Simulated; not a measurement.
# P2Zn2K2, r2SCAN: a self-consistent calculation at fixed positions

Program: an electronic-structure code (development build), plane waves with its own PAW datasets. The cell is strained, with displaced atoms. It was generated, and needn't be a real material.

## Input

Lengths are in Å, energies in eV and positions fractional. Keys for the starting density, mixing and convergence are left out.

```yaml
crystal:
  lattice:
    - [2.038096, 3.41637, -0.032962]
    - [-2.060265, 3.42917, -0.104084]
    - [0.176327, -0.196164, 9.738382]
  atoms:
    - { symbol: P, position: [0.295852, 0.344764, 0.240578] }
    - { symbol: P, position: [0.682398, 0.661853, 0.752577] }
    - { symbol: Zn, position: [0.376605, 0.320475, 0.763095] }
    - { symbol: Zn, position: [0.647204, 0.642176, 0.255295] }
    - { symbol: K, position: [0.995007, 0.025003, 0.984986] }
    - { symbol: K, position: [0.956224, 0.060076, 0.50612] }
kpoints:
  mp_grid: { grid: [5, 5, 2], shift: [0.0, 0.5, 0.5] }
magnetization:
  spin_polarized: false
scf:
  occupations: { method: fermi_dirac, width: 0.0836 }
  lower_state_search: "off"
hamiltonian:
  pseudopotentials: { kind: paw }
  xc: r2scan
basis:
  ecutwfc: 500
```

## Result

- Free energy: -11257.7518 eV per cell, -1876.2920 eV per atom (its zero depends on the PAW datasets)
- Energy extrapolated to zero smearing: -11257.7518 eV per cell
- Valence electrons: 52
- k-points at the start of the run: 25
- Spin: not polarised

Electrons near each atom are the smooth valence density's integral over a sphere (radii in Å: P 1.39, Zn 1.40, K 1.40). The spheres may overlap, only waves up to 11 Å⁻¹ are summed, and the values aren't ionic charges.

| Atom | Electrons |
|---|---|
| P 1 | 4.65 |
| P 2 | 4.69 |
| Zn 3 | 11.53 |
| Zn 4 | 11.51 |
| K 5 | 7.90 |
| K 6 | 7.87 |

Long-wave Fourier components of the smooth valence density, as the integral over the cell of the density times exp(-iG·r), in electrons:

| h k l | d, Å | Re | Im |
|---|---|---|---|
| 0 0 1 | 9.728 | 0.89 | 1.04 |
| 0 0 2 | 4.864 | -13.9 | 2.83 |
| 0 1 0 | 3.523 | -1.33 | -4.07 |
| 1 0 0 | 3.506 | -2.45 | 2.52 |
| 1 1 0 | 3.421 | 3.23 | -1.65 |
| 0 1 -1 | 3.368 | -11.1 | -2.36 |
| 1 0 1 | 3.309 | 8.71 | -2.71 |
| 1 0 -1 | 3.288 | -9.15 | -1.60 |
| 1 1 -1 | 3.268 | 12.9 | 0.75 |
| 0 1 1 | 3.260 | 11.3 | 2.71 |
| 0 0 3 | 3.243 | -1.90 | 2.30 |
| 1 1 1 | 3.187 | -13.4 | 1.05 |
| 0 1 -2 | 2.925 | 19.3 | -1.40 |
| 1 0 2 | 2.857 | 21.6 | -0.07 |

This state isn't known to be the ground state.
